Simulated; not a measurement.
# As2Li2O6, PBE: a self-consistent calculation at fixed positions

Program: an electronic-structure code (development build), plane waves with its own PAW datasets. The cell matches entry 1529820 of the Crystallography Open Database, at 0.993 times its volume per atom.

## Input

Lengths are in Å, energies in eV and positions fractional. Keys for the starting density, mixing and convergence are left out.

```yaml
crystal:
  lattice:
    - [2.398541, 4.154394, 0.0]
    - [-2.398541, 4.154394, 0.0]
    - [0.0, -2.769596, 4.725914]
  atoms:
    - { symbol: As, position: [0.3386, 0.3386, 0.0158] }
    - { symbol: As, position: [0.6614, 0.6614, 0.9842] }
    - { symbol: Li, position: [0.139, 0.139, 0.417] }
    - { symbol: Li, position: [0.861, 0.861, 0.583] }
    - { symbol: O, position: [0.2987, 0.5477, 0.7821] }
    - { symbol: O, position: [0.9357, 0.2987, 0.7821] }
    - { symbol: O, position: [0.5477, 0.9357, 0.7821] }
    - { symbol: O, position: [0.7013, 0.4523, 0.2179] }
    - { symbol: O, position: [0.0643, 0.7013, 0.2179] }
    - { symbol: O, position: [0.4523, 0.0643, 0.2179] }
kpoints:
  mp_grid: { grid: [5, 5, 4], shift: [0.5, 0.5, 0.0] }
magnetization:
  spin_polarized: false
scf:
  occupations: { method: methfessel_paxton, width: 0.0206 }
  lower_state_search: "off"
hamiltonian:
  pseudopotentials: { kind: paw }
  xc: pbe
basis:
  ecutwfc: 420
```

## Result

- Free energy: -13526.7826 eV per cell, -1352.6783 eV per atom (its zero depends on the PAW datasets)
- Energy extrapolated to zero smearing: -13526.7826 eV per cell
- Valence electrons: 72
- k-points at the start of the run: 51
- Spin: not polarised

Electrons near each atom are the smooth valence density's integral over a sphere (radii in Å: As 1.40, Li 1.40, O 0.95). The spheres may overlap, only waves up to 11 Å⁻¹ are summed, and the values aren't ionic charges.

| Atom | Electrons |
|---|---|
| As 1 | 16.41 |
| As 2 | 16.41 |
| Li 3 | 3.21 |
| Li 4 | 3.21 |
| O 5 | 5.83 |
| O 6 | 5.83 |
| O 7 | 5.83 |
| O 8 | 5.83 |
| O 9 | 5.83 |
| O 10 | 5.83 |

Long-wave Fourier components of the smooth valence density, as the integral over the cell of the density times exp(-iG·r), in electrons:

| h k l | d, Å | Re | Im |
|---|---|---|---|
| 0 0 1 | 4.726 | 26.7 | 0.00 |
| 0 1 0 | 3.987 | -12.7 | 0.00 |
| 1 0 0 | 3.987 | -12.7 | 0.00 |
| 1 1 -1 | 3.987 | -12.7 | 0.00 |
| 0 1 -1 | 3.584 | -13.4 | 0.00 |
| 1 0 -1 | 3.584 | -13.4 | 0.00 |
| 1 1 0 | 3.584 | -13.4 | 0.00 |
| 0 1 1 | 2.696 | -12.8 | 0.00 |
| 1 0 1 | 2.696 | -12.8 | 0.00 |
| 1 1 -2 | 2.696 | -12.8 | 0.00 |
| 1 -1 0 | 2.398 | 9.44 | 0.00 |
| 1 2 -1 | 2.398 | 9.44 | 0.00 |
| 2 1 -1 | 2.398 | 9.44 | 0.00 |
| 0 0 2 | 2.363 | -2.40 | 0.00 |

This state isn't known to be the ground state.
